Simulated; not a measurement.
# Al3In3Gd3, r2SCAN: a self-consistent calculation at fixed positions

Program: an electronic-structure code (development build), plane waves with its own PAW datasets. The cell is a known structure type with other elements put in, then strained and with its atoms displaced. It was generated, and needn't be a real material.

## Input

Lengths are in Å, energies in eV and positions fractional. Keys for the starting density, mixing and convergence are left out.

```yaml
crystal:
  lattice:
    - [7.723368, 0.021162, 0.16803]
    - [-3.843357, 6.447299, -0.135799]
    - [0.088206, -0.031388, 3.938704]
  atoms:
    - { symbol: Al, position: [0.324647, 0.678496, 0.967988] }
    - { symbol: Al, position: [0.663628, 0.322125, 0.000365] }
    - { symbol: Al, position: [0.99609, 0.987418, 0.527255] }
    - { symbol: In, position: [0.23968, 0.985524, 0.947211] }
    - { symbol: In, position: [0.739948, 0.772559, 0.041636] }
    - { symbol: In, position: [0.980556, 0.245775, 0.96232] }
    - { symbol: Gd, position: [0.589227, 0.993155, 0.479254] }
    - { symbol: Gd, position: [0.433111, 0.447133, 0.50604] }
    - { symbol: Gd, position: [0.009898, 0.574499, 0.528933] }
kpoints:
  mp_grid: { grid: [3, 3, 5], shift: [0.0, 0.0, 0.5] }
magnetization:
  spin_polarized: false
scf:
  occupations: { method: fermi_dirac, width: 0.0988 }
  lower_state_search: standard
hamiltonian:
  pseudopotentials: { kind: paw }
  xc: r2scan
basis:
  ecutwfc: 500
```

## Result

- Free energy: -46473.7212 eV per cell, -5163.7468 eV per atom (its zero depends on the PAW datasets)
- Energy extrapolated to zero smearing: -46473.5513 eV per cell
- Valence electrons: 102
- k-points at the start of the run: 23
- Spin: not polarised

Electrons near each atom are the smooth valence density's integral over a sphere (radii in Å: Al 1.40, In 1.40, Gd 1.40). The spheres may overlap, only waves up to 11 Å⁻¹ are summed, and the values aren't ionic charges.

| Atom | Electrons |
|---|---|
| Al 1 | 2.28 |
| Al 2 | 2.12 |
| Al 3 | 2.28 |
| In 4 | 11.67 |
| In 5 | 11.72 |
| In 6 | 11.68 |
| Gd 7 | 15.99 |
| Gd 8 | 15.91 |
| Gd 9 | 15.97 |

Long-wave Fourier components of the smooth valence density, as its integral over the cell times exp(-iG·r), in electrons:

| h k l | d, Å | Re | Im |
|---|---|---|---|
| 1 0 0 | 6.643 | -0.63 | 2.34 |
| 1 -1 0 | 6.607 | -2.39 | 6.19 |
| 0 1 0 | 6.457 | 0.31 | 3.77 |
| 0 0 1 | 3.936 | -10.2 | 4.43 |
| 2 -1 0 | 3.859 | -28.0 | -4.46 |
| 1 1 0 | 3.769 | -15.3 | 4.04 |
| 1 -2 0 | 3.750 | -17.6 | 1.94 |
| 1 -1 1 | 3.452 | 16.6 | -3.92 |
| 1 0 1 | 3.431 | 21.6 | 5.82 |
| 0 1 -1 | 3.385 | 14.5 | -0.08 |
| 1 0 -1 | 3.343 | 9.49 | -4.85 |
| 0 1 1 | 3.337 | 20.2 | -2.59 |
| 2 0 0 | 3.321 | 15.4 | -3.38 |
| 1 -1 -1 | 3.315 | 10.9 | 1.35 |

This state isn't known to be the ground state.
